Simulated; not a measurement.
# K2Sb2Ta2, a composed functional: a self-consistent calculation at fixed positions

Program: an electronic-structure code (development build), plane waves with its own PAW datasets. The cell is a known structure type with other elements put in, at an estimated volume. It was generated, and needn't be a real material.

## Input

Lengths are in Å, energies in eV and positions fractional. Keys for the starting density, mixing and convergence are left out.

```yaml
crystal:
  lattice:
    - [4.648581, 0.0, 0.0]
    - [0.0, 4.648581, 0.0]
    - [0.0, 0.0, 8.155352]
  atoms:
    - { symbol: K, position: [0.0, 0.5, 0.656] }
    - { symbol: K, position: [0.5, 0.0, 0.344] }
    - { symbol: Sb, position: [0.0, 0.5, 0.196] }
    - { symbol: Sb, position: [0.5, 0.0, 0.804] }
    - { symbol: Ta, position: [0.0, 0.0, 0.0] }
    - { symbol: Ta, position: [0.5, 0.5, 0.0] }
kpoints:
  mp_grid: { grid: [4, 4, 3], shift: [0.0, 0.0, 0.5] }
magnetization:
  spin_polarized: false
scf:
  occupations: { method: cold, width: 0.1169 }
  lower_state_search: "off"
hamiltonian:
  pseudopotentials: { kind: paw }
  xc:
    exchange: { pbe: { weight: 1.0, kappa: 1.056, mu: 0.2095 } }
    correlation: { pbe: { weight: 1.0, beta: 0.0836 } }
basis:
  ecutwfc: 420
```

## Result

- Free energy: -35844.9553 eV per cell, -5974.1592 eV per atom (its zero depends on the PAW datasets)
- Energy extrapolated to zero smearing: -35844.9498 eV per cell
- Valence electrons: 74
- k-points at the start of the run: 12
- Spin: not polarised

Electrons near each atom are the smooth valence density's integral over a sphere (radii in Å: K 1.40, Sb 1.40, Ta 1.40). The spheres may overlap, only waves up to 11 Å⁻¹ are summed, and the values aren't ionic charges.

| Atom | Electrons |
|---|---|
| K 1 | 7.88 |
| K 2 | 7.88 |
| Sb 3 | 13.33 |
| Sb 4 | 13.33 |
| Ta 5 | 11.04 |
| Ta 6 | 11.04 |

Long-wave Fourier components of the smooth valence density, as its integral over the cell times exp(-iG·r), in electrons:

| h k l | d, Å | Re | Im |
|---|---|---|---|
| 0 0 1 | 8.155 | 23.7 | 0.00 |
| 0 0 2 | 4.078 | -4.69 | 0.00 |
| 0 1 1 | 4.039 | 0.00 | 10.3 |
| 0 1 -1 | 4.039 | 0.00 | -10.3 |
| 1 0 1 | 4.039 | 0.00 | -10.3 |
| 1 0 -1 | 4.039 | 0.00 | 10.3 |
| 1 1 0 | 3.287 | -15.8 | 0.00 |
| 1 -1 0 | 3.287 | -15.8 | 0.00 |
| 0 1 2 | 3.065 | 0.00 | 20.7 |
| 0 1 -2 | 3.065 | 0.00 | -20.7 |
| 1 0 2 | 3.065 | 0.00 | -20.7 |
| 1 0 -2 | 3.065 | 0.00 | 20.7 |
| 1 1 1 | 3.049 | 13.0 | 0.00 |
| 1 1 -1 | 3.049 | 13.0 | 0.00 |

This state isn't known to be the ground state.
